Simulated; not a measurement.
# I2O2Br2, r2SCAN: a self-consistent calculation at fixed positions

Program: an electronic-structure code (development build), plane waves with its own PAW datasets. The cell is a known structure type with other elements put in, then strained and with its atoms displaced. It was generated, and needn't be a real material.

## Input

Lengths are in Å, energies in eV and positions fractional. Keys for the starting density, mixing and convergence are left out.

```yaml
crystal:
  lattice:
    - [4.112242, -0.006087, 0.016864]
    - [-0.005276, 3.54453, 0.001753]
    - [0.033521, 0.004021, 8.315085]
  atoms:
    - { symbol: I, position: [0.018016, 0.469446, 0.102291] }
    - { symbol: I, position: [0.466719, 0.941115, 0.866472] }
    - { symbol: O, position: [0.009318, 0.996379, 0.959694] }
    - { symbol: O, position: [0.502184, 0.500065, 0.025987] }
    - { symbol: Br, position: [0.998231, 0.953765, 0.358399] }
    - { symbol: Br, position: [0.463814, 0.553659, 0.664969] }
kpoints:
  mp_grid: { grid: [5, 5, 2], shift: [0.0, 0.0, 0.0] }
magnetization:
  spin_polarized: false
scf:
  occupations: { method: gaussian, width: 0.0151 }
  lower_state_search: "off"
hamiltonian:
  pseudopotentials: { kind: paw }
  xc: r2scan
basis:
  ecutwfc: 500
```

## Result

- Free energy: -21765.4584 eV per cell, -3627.5764 eV per atom (its zero depends on the PAW datasets)
- Energy extrapolated to zero smearing: -21765.4582 eV per cell
- Valence electrons: 60
- k-points at the start of the run: 26
- Spin: not polarised

Electrons near each atom are the smooth valence density's integral over a sphere (radii in Å: I 1.40, O 0.95, Br 1.40). The spheres may overlap, only waves up to 11 Å⁻¹ are summed, and the values aren't ionic charges.

| Atom | Electrons |
|---|---|
| I 1 | 15.28 |
| I 2 | 15.63 |
| O 3 | 5.79 |
| O 4 | 5.76 |
| Br 5 | 6.12 |
| Br 6 | 6.47 |

Long-wave Fourier components of the smooth valence density, as its integral over the cell times exp(-iG·r), in electrons:

| h k l | d, Å | Re | Im |
|---|---|---|---|
| 0 0 1 | 8.315 | 27.0 | 3.17 |
| 0 0 2 | 4.157 | 8.41 | 1.93 |
| 1 0 0 | 4.112 | 0.39 | -5.08 |
| 1 0 1 | 3.698 | 2.83 | -22.0 |
| 1 0 -1 | 3.674 | -0.90 | 17.1 |
| 0 1 0 | 3.545 | -0.39 | 4.29 |
| 0 1 1 | 3.262 | -6.57 | 10.4 |
| 0 1 -1 | 3.259 | 1.99 | -10.7 |
| 1 0 2 | 2.936 | 4.76 | -10.3 |
| 1 0 -2 | 2.912 | 3.66 | 10.5 |
| 0 0 3 | 2.772 | 0.56 | -3.42 |
| 0 1 2 | 2.699 | -8.08 | 23.3 |
| 0 1 -2 | 2.696 | 1.71 | -25.5 |
| 1 -1 0 | 2.689 | -5.41 | 4.37 |

This state isn't known to be the ground state.
